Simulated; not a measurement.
# Ni2TiSn, ωPBEh: a self-consistent calculation at fixed positions

Program: an electronic-structure code (development build), plane waves with its own PAW datasets. The cell matches entry 1538588 of the Crystallography Open Database, at 1.038 times its volume per atom.

## Input

Lengths are in Å, energies in eV and positions fractional. Keys for the starting density, mixing and convergence are left out.

```yaml
crystal:
  lattice:
    - [0.0, 3.083006, 3.083006]
    - [3.083006, 0.0, 3.083006]
    - [3.083006, 3.083006, 0.0]
  atoms:
    - { symbol: Ni, position: [0.25, 0.25, 0.25], spin: 1.4 }
    - { symbol: Ni, position: [0.75, 0.75, 0.75], spin: -1.4 }
    - { symbol: Ti, position: [0.5, 0.5, 0.5], spin: 0.7 }
    - { symbol: Sn, position: [0.0, 0.0, 0.0], spin: 0.0 }
  symmetry: { detect: false, time_reversal: true }
kpoints:
  mp_grid: { grid: [3, 3, 3], shift: [0, 0, 0] }
magnetization:
  spin_polarized: true
scf:
  occupations: { method: fermi_dirac }
hamiltonian:
  pseudopotentials: { kind: paw }
  xc: wpbeh
basis:
  ecutwfc: 420
```

## Result

The hybrid ran on the mesh above. Its free energy and density were then corrected to a 5×5×5 mesh, by adding the change that a PBE run showed between the two meshes.

- Free energy: -20203.3734 eV per cell, -5050.8433 eV per atom (its zero depends on the PAW datasets)
- Valence electrons: 62
- k-points at the start of the run: 14
- Spin: collinear
- Total spin moment of the cell: about 0.4 μB

Electrons near each atom are the smooth valence density's integral over a sphere (radii in Å: Ni 1.38, Ti 1.40, Sn 1.40). The spheres may overlap, only waves up to 11 Å⁻¹ are summed, and the values aren't ionic charges. The spin moments are the program's own, from other spheres that don't overlap.

| Atom | Electrons | Spin moment, μB |
|---|---|---|
| Ni 1 | 17.90 | 0.23 |
| Ni 2 | 17.90 | 0.01 |
| Ti 3 | 10.70 | 0.15 |
| Sn 4 | 12.38 | 0.01 |

Long-wave Fourier components of the smooth valence density, as its integral over the cell times exp(-iG·r), in electrons:

| h k l | d, Å | Re | Im |
|---|---|---|---|
| 0 1 0 | 3.560 | 1.16 | 0.01 |
| 1 0 0 | 3.560 | 1.16 | 0.01 |
| 1 1 1 | 3.560 | 1.16 | -0.01 |
| 0 0 1 | 3.560 | 1.16 | 0.01 |
| 0 1 1 | 3.083 | -12.1 | 0.00 |
| 1 0 1 | 3.083 | -12.1 | 0.00 |
| 1 1 0 | 3.083 | -12.1 | 0.00 |
| 1 1 2 | 2.180 | 33.6 | 0.00 |
| 1 2 1 | 2.180 | 33.6 | 0.00 |
| 1 -1 0 | 2.180 | 33.6 | 0.00 |
| 2 1 1 | 2.180 | 33.6 | 0.00 |
| 0 1 -1 | 2.180 | 33.6 | 0.00 |
| 1 0 -1 | 2.180 | 33.6 | 0.00 |
| 2 2 1 | 1.859 | 0.42 | 0.00 |

This state isn't known to be the ground state.
